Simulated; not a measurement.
# Ti2F10Sb2, PBE: a self-consistent calculation at fixed positions

Program: an electronic-structure code (development build), plane waves with its own PAW datasets. The cell is a known structure type with other elements put in, then strained and with its atoms displaced. It was generated, and needn't be a real material.

## Input

Lengths are in Å, energies in eV and positions fractional. Keys for the starting density, mixing and convergence are left out.

```yaml
crystal:
  lattice:
    - [3.080771, 3.408048, 3.580838]
    - [3.057526, -3.365917, 3.560216]
    - [3.447493, -0.010219, -7.132312]
  atoms:
    - { symbol: Ti, position: [0.998951, 0.996573, 0.983454] }
    - { symbol: Ti, position: [0.991197, 0.004956, 0.506365] }
    - { symbol: F, position: [0.914331, 0.088272, 0.751216] }
    - { symbol: F, position: [0.093505, 0.90743, 0.249049] }
    - { symbol: F, position: [0.722098, 0.292237, 0.462529] }
    - { symbol: F, position: [0.69182, 0.283335, 0.038468] }
    - { symbol: F, position: [0.275243, 0.69755, 0.536682] }
    - { symbol: F, position: [0.310785, 0.723801, 0.975053] }
    - { symbol: F, position: [0.752526, 0.787846, 0.386063] }
    - { symbol: F, position: [0.216969, 0.250912, 0.11627] }
    - { symbol: F, position: [0.249454, 0.209344, 0.620738] }
    - { symbol: F, position: [0.7824, 0.753942, 0.883892] }
    - { symbol: Sb, position: [0.544449, 0.45307, 0.740178] }
    - { symbol: Sb, position: [0.465313, 0.533807, 0.255246] }
kpoints:
  mp_grid: { grid: [4, 4, 3], shift: [0.5, 0.5, 0.0] }
magnetization:
  spin_polarized: false
scf:
  occupations: { method: fermi_dirac }
  lower_state_search: "off"
hamiltonian:
  pseudopotentials: { kind: paw }
  xc: pbe
basis:
  ecutwfc: 420
```

## Result

- Free energy: -26057.9996 eV per cell, -1861.2857 eV per atom (its zero depends on the PAW datasets)
- Energy extrapolated to zero smearing: -26057.7338 eV per cell
- Valence electrons: 124
- k-points at the start of the run: 24
- Spin: not polarised

Electrons near each atom are the smooth valence density's integral over a sphere (radii in Å: Ti 1.40, F 0.96, Sb 1.40). The spheres may overlap, only waves up to 11 Å⁻¹ are summed, and the values aren't ionic charges.

| Atom | Electrons |
|---|---|
| Ti 1 | 11.24 |
| Ti 2 | 11.38 |
| F 3 | 6.76 |
| F 4 | 6.69 |
| F 5 | 6.72 |
| F 6 | 6.68 |
| F 7 | 6.69 |
| F 8 | 6.68 |
| F 9 | 6.69 |
| F 10 | 6.68 |
| F 11 | 6.69 |
| F 12 | 6.69 |
| Sb 13 | 12.71 |
| Sb 14 | 12.66 |

Long-wave Fourier components of the smooth valence density, as its integral over the cell times exp(-iG·r), in electrons:

| h k l | d, Å | Re | Im |
|---|---|---|---|
| 0 0 1 | 7.264 | -1.01 | 1.09 |
| 1 0 0 | 5.352 | 2.96 | 1.01 |
| 0 1 0 | 5.307 | 4.20 | -0.91 |
| 1 0 -1 | 4.928 | 7.49 | -2.53 |
| 0 1 -1 | 4.898 | -7.03 | -1.25 |
| 1 1 -1 | 4.605 | -1.54 | -1.33 |
| 1 1 0 | 4.317 | 52.5 | 0.81 |
| 1 0 1 | 3.877 | -6.03 | 0.88 |
| 0 1 1 | 3.857 | 6.64 | 2.37 |
| 0 0 2 | 3.632 | 8.38 | -0.45 |
| 1 1 -2 | 3.568 | 7.25 | 0.82 |
| 1 0 -2 | 3.423 | 42.2 | -1.48 |
| 0 1 -2 | 3.414 | 42.1 | -0.61 |
| 1 -1 0 | 3.387 | 39.6 | -0.73 |

This state isn't known to be the ground state.
